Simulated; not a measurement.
# RhTa, r2SCAN: a self-consistent calculation at fixed positions

Program: an electronic-structure code (development build), plane waves with its own PAW datasets. The cell is a known structure type with other elements put in, at an estimated volume. It was generated, and needn't be a real material.

## Input

Lengths are in Å, energies in eV and positions fractional. Keys for the starting density, mixing and convergence are left out.

```yaml
crystal:
  lattice:
    - [3.017754, 0.0, 0.0]
    - [0.0, 3.017754, 0.0]
    - [0.0, 0.0, 3.349874]
  atoms:
    - { symbol: Rh, position: [0.0, 0.0, 0.0] }
    - { symbol: Ta, position: [0.5, 0.5, 0.5] }
kpoints:
  mp_grid: { grid: [6, 6, 5], shift: [0.0, 0.0, 0.0] }
magnetization:
  spin_polarized: false
scf:
  occupations: { method: gaussian, width: 0.0469 }
  lower_state_search: "off"
hamiltonian:
  pseudopotentials: { kind: paw }
  xc: r2scan
basis:
  ecutwfc: 500
```

## Result

- Free energy: -16360.2248 eV per cell, -8180.1124 eV per atom (its zero depends on the PAW datasets)
- Energy extrapolated to zero smearing: -16360.2236 eV per cell
- Valence electrons: 30
- k-points at the start of the run: 30
- Spin: not polarised

Electrons near each atom are the smooth valence density's integral over a sphere (radii in Å: Rh 1.40, Ta 1.40). The spheres may overlap, only waves up to 11 Å⁻¹ are summed, and the values aren't ionic charges.

| Atom | Electrons |
|---|---|
| Rh 1 | 16.65 |
| Ta 2 | 11.33 |

Long-wave Fourier components of the smooth valence density, as the integral over the cell of the density times exp(-iG·r), in electrons:

| h k l | d, Å | Re | Im |
|---|---|---|---|
| 0 0 1 | 3.350 | 4.27 | 0.00 |
| 0 1 0 | 3.018 | 4.22 | 0.00 |
| 1 0 0 | 3.018 | 4.22 | 0.00 |
| 0 1 1 | 2.242 | 12.1 | 0.00 |
| 0 1 -1 | 2.242 | 12.1 | 0.00 |
| 1 0 1 | 2.242 | 12.1 | 0.00 |
| 1 0 -1 | 2.242 | 12.1 | 0.00 |
| 1 1 0 | 2.134 | 11.2 | 0.00 |
| 1 -1 0 | 2.134 | 11.2 | 0.00 |
| 1 1 1 | 1.800 | 2.78 | 0.00 |
| 1 1 -1 | 1.800 | 2.78 | 0.00 |
| 1 -1 1 | 1.800 | 2.78 | 0.00 |
| 1 -1 -1 | 1.800 | 2.78 | 0.00 |
| 0 0 2 | 1.675 | 7.05 | 0.00 |

This state isn't known to be the ground state.
